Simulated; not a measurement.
# HgSe, PBE with spin-orbit coupling: a self-consistent calculation at fixed positions

Program: an electronic-structure code (development build), plane waves with its own PAW datasets. The cell matches entry 1011199 of the Crystallography Open Database, at 1.047 times its volume per atom.

## Input

Lengths are in Å, energies in eV and positions fractional. Keys for the starting density, mixing and convergence are left out.

```yaml
crystal:
  lattice:
    - [0.0, 3.06635315, 3.06635315]
    - [3.06635315, 0.0, 3.06635315]
    - [3.06635315, 3.06635315, 0.0]
  atoms:
    - { symbol: Hg, position: [0.0, 0.0, 0.0] }
    - { symbol: Se, position: [0.25, 0.25, 0.25] }
kpoints:
  mp_grid: { grid: [5, 5, 5], shift: [0.0, 0.0, 0.0] }
magnetization:
  noncollinear: true
  spin_orbit: true
scf:
  occupations: { method: fermi_dirac }
hamiltonian:
  pseudopotentials: { kind: paw_fr }
  xc: pbe
basis:
  ecutwfc: 420
```

## Result

- Free energy: -19323.7243 eV per cell, -9661.8622 eV per atom (its zero depends on the PAW datasets)
- Energy extrapolated to zero smearing: -19323.7222 eV per cell
- Valence electrons: 36
- k-points at the start of the run: 10
- Spin: spinor wavefunctions, with every site's spin moment under 0.01 μB

Electrons near each atom are the smooth valence density's integral over a sphere (radii in Å: Hg 1.40, Se 1.40). The spheres may overlap, only waves up to 11 Å⁻¹ are summed, and the values aren't ionic charges.

| Atom | Electrons |
|---|---|
| Hg 1 | 18.62 |
| Se 2 | 15.01 |

Long-wave Fourier components of the smooth valence density, as its integral over the cell times exp(-iG·r), in electrons:

| h k l | d, Å | Re | Im |
|---|---|---|---|
| 0 1 0 | 3.541 | 14.1 | -12.0 |
| 1 0 0 | 3.541 | 14.1 | -12.0 |
| 0 0 1 | 3.541 | 14.1 | -12.0 |
| 1 1 1 | 3.541 | 14.1 | 12.0 |
| 0 1 1 | 3.066 | 1.68 | 0.00 |
| 1 0 1 | 3.066 | 1.68 | 0.00 |
| 1 1 0 | 3.066 | 1.68 | 0.00 |
| 0 1 -1 | 2.168 | 17.2 | 0.00 |
| 1 0 -1 | 2.168 | 17.2 | 0.00 |
| 1 1 2 | 2.168 | 17.2 | 0.00 |
| 1 2 1 | 2.168 | 17.2 | 0.00 |
| 1 -1 0 | 2.168 | 17.2 | 0.00 |
| 2 1 1 | 2.168 | 17.2 | 0.00 |
| 0 2 1 | 1.849 | 6.77 | 7.15 |

This state isn't known to be the ground state.
